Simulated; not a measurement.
# K2RuCl6, PBE: a self-consistent calculation at fixed positions

Program: an electronic-structure code (development build), plane waves with its own PAW datasets. The cell is a slab in vacuum. It was generated, and needn't be a real material.

## Input

Lengths are in Å, energies in eV and positions fractional. Keys for the starting density, mixing and convergence are left out.

```yaml
crystal:
  lattice:
    - [6.877157, 0.0, 0.0]
    - [3.298345, -6.19165, 0.0]
    - [0.0, 0.0, 20.28179628]
  atoms:
    - { symbol: K, position: [0.509162, 0.453363, 0.58090497] }
    - { symbol: K, position: [0.883534, 0.816315, 0.41909503] }
    - { symbol: Ru, position: [0.138972, 0.199187, 0.49455475] }
    - { symbol: Cl, position: [0.975814, 0.477216, 0.56248148] }
    - { symbol: Cl, position: [0.291132, 0.343021, 0.4349372] }
    - { symbol: Cl, position: [0.351346, 0.802813, 0.42272809] }
    - { symbol: Cl, position: [0.999021, 0.991165, 0.561377] }
    - { symbol: Cl, position: [0.505686, 0.994786, 0.56680966] }
    - { symbol: Cl, position: [0.86943, 0.288993, 0.43261409] }
kpoints:
  mp_grid: { grid: [3, 3, 1], shift: [0.0, 0.0, 0.0] }
magnetization:
  spin_polarized: false
scf:
  occupations: { method: gaussian, width: 0.265 }
  lower_state_search: "off"
hamiltonian:
  pseudopotentials: { kind: paw }
  xc: pbe
efield:
  axis: 3
  dipole_correction: true
basis:
  ecutwfc: 420
```

## Result

- Free energy: -15440.0307 eV per cell, -1715.5590 eV per atom (its zero depends on the PAW datasets)
- Energy extrapolated to zero smearing: -15439.8399 eV per cell
- Valence electrons: 76
- k-points at the start of the run: 5
- Spin: not polarised

Electrons near each atom are the smooth valence density's integral over a sphere (radii in Å: K 1.40, Ru 1.40, Cl 1.28). The spheres may overlap, only waves up to 11 Å⁻¹ are summed, and the values aren't ionic charges.

| Atom | Electrons |
|---|---|
| K 1 | 7.77 |
| K 2 | 7.79 |
| Ru 3 | 15.39 |
| Cl 4 | 6.26 |
| Cl 5 | 6.33 |
| Cl 6 | 6.12 |
| Cl 7 | 6.17 |
| Cl 8 | 6.13 |
| Cl 9 | 6.39 |

Long-wave Fourier components of the smooth valence density, as the integral over the cell of the density times exp(-iG·r), in electrons:

| h k l | d, Å | Re | Im |
|---|---|---|---|
| 0 0 1 | 20.282 | -69.1 | -1.28 |
| 0 0 2 | 10.141 | 50.5 | 2.03 |
| 0 0 3 | 6.761 | -26.2 | -1.98 |
| 0 1 0 | 6.192 | 3.79 | -13.8 |
| 1 0 0 | 6.070 | 11.8 | -10.4 |
| 1 1 0 | 5.954 | -5.35 | -9.88 |
| 0 1 1 | 5.922 | -1.52 | 12.4 |
| 0 1 -1 | 5.922 | -6.17 | 15.4 |
| 1 0 1 | 5.815 | -13.1 | 6.57 |
| 1 0 -1 | 5.815 | -10.2 | 14.1 |
| 1 1 1 | 5.713 | 5.73 | 11.0 |
| 1 1 -1 | 5.713 | 5.68 | 8.99 |
| 0 1 2 | 5.285 | 0.41 | -11.8 |
| 0 1 -2 | 5.285 | 7.58 | -16.4 |

This state isn't known to be the ground state.
